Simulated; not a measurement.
# Mn4Ge4Y4, a composed functional: a self-consistent calculation at fixed positions

Program: an electronic-structure code (development build), plane waves with its own PAW datasets. The cell is strained, with displaced atoms. It was generated, and needn't be a real material.

## Input

Lengths are in Å, energies in eV and positions fractional. Keys for the starting density, mixing and convergence are left out.

```yaml
crystal:
  lattice:
    - [7.065751, 0.006286, 0.004319]
    - [0.003666, 4.113723, 0.001875]
    - [0.00501, 0.00373, 8.177391]
  atoms:
    - { symbol: Mn, position: [0.132589, 0.153898, 0.050441] }
    - { symbol: Mn, position: [0.340302, 0.793333, 0.531651] }
    - { symbol: Mn, position: [0.674488, 0.227997, 0.438214] }
    - { symbol: Mn, position: [0.821442, 0.803485, 0.945108] }
    - { symbol: Ge, position: [0.266986, 0.262022, 0.364611] }
    - { symbol: Ge, position: [0.248417, 0.795834, 0.867571] }
    - { symbol: Ge, position: [0.770807, 0.236764, 0.119057] }
    - { symbol: Ge, position: [0.719119, 0.706409, 0.650654] }
    - { symbol: "Y", position: [0.032135, 0.253984, 0.69088] }
    - { symbol: "Y", position: [0.461586, 0.755899, 0.185015] }
    - { symbol: "Y", position: [0.499462, 0.216663, 0.789937] }
    - { symbol: "Y", position: [0.989363, 0.797841, 0.355106] }
kpoints:
  mp_grid: { grid: [3, 5, 3], shift: [0.0, 0.0, 0.5] }
magnetization:
  spin_polarized: false
scf:
  occupations: { method: fermi_dirac }
  lower_state_search: "off"
hamiltonian:
  pseudopotentials: { kind: paw }
  xc: { exchange: rpw86, correlation: pbe }
basis:
  ecutwfc: 420
```

## Result

- Free energy: -48546.3490 eV per cell, -4045.5291 eV per atom (its zero depends on the PAW datasets)
- Energy extrapolated to zero smearing: -48546.0232 eV per cell
- Valence electrons: 160
- k-points at the start of the run: 23
- Spin: not polarised

Electrons near each atom are the smooth valence density's integral over a sphere (radii in Å: Mn 1.40, Ge 1.40, Y 1.40). The spheres may overlap, only waves up to 11 Å⁻¹ are summed, and the values aren't ionic charges.

| Atom | Electrons |
|---|---|
| Mn 1 | 14.44 |
| Mn 2 | 14.43 |
| Mn 3 | 14.26 |
| Mn 4 | 14.41 |
| Ge 5 | 13.18 |
| Ge 6 | 13.25 |
| Ge 7 | 13.11 |
| Ge 8 | 13.13 |
| Y 9 | 8.95 |
| Y 10 | 8.92 |
| Y 11 | 9.05 |
| Y 12 | 8.98 |

Long-wave Fourier components of the smooth valence density, as the integral over the cell of the density times exp(-iG·r), in electrons:

| h k l | d, Å | Re | Im |
|---|---|---|---|
| 0 0 1 | 8.177 | -1.31 | 1.26 |
| 1 0 0 | 7.066 | -0.44 | -0.93 |
| 1 0 1 | 5.350 | 14.6 | 1.58 |
| 1 0 -1 | 5.343 | 18.3 | 4.61 |
| 0 1 0 | 4.114 | 20.0 | 0.19 |
| 0 0 2 | 4.089 | 15.9 | 5.21 |
| 0 1 1 | 3.676 | -12.1 | -0.83 |
| 0 1 -1 | 3.674 | 31.4 | 2.01 |
| 1 1 0 | 3.558 | 7.27 | -11.4 |
| 1 -1 0 | 3.552 | 1.94 | -2.08 |
| 1 0 2 | 3.541 | 21.8 | 1.37 |
| 1 0 -2 | 3.537 | -11.5 | 1.01 |
| 2 0 0 | 3.533 | -37.1 | 0.67 |
| 1 1 1 | 3.264 | 4.50 | -11.6 |

This state isn't known to be the ground state. Spin polarisation was switched off, and a magnetic state may lie much lower.
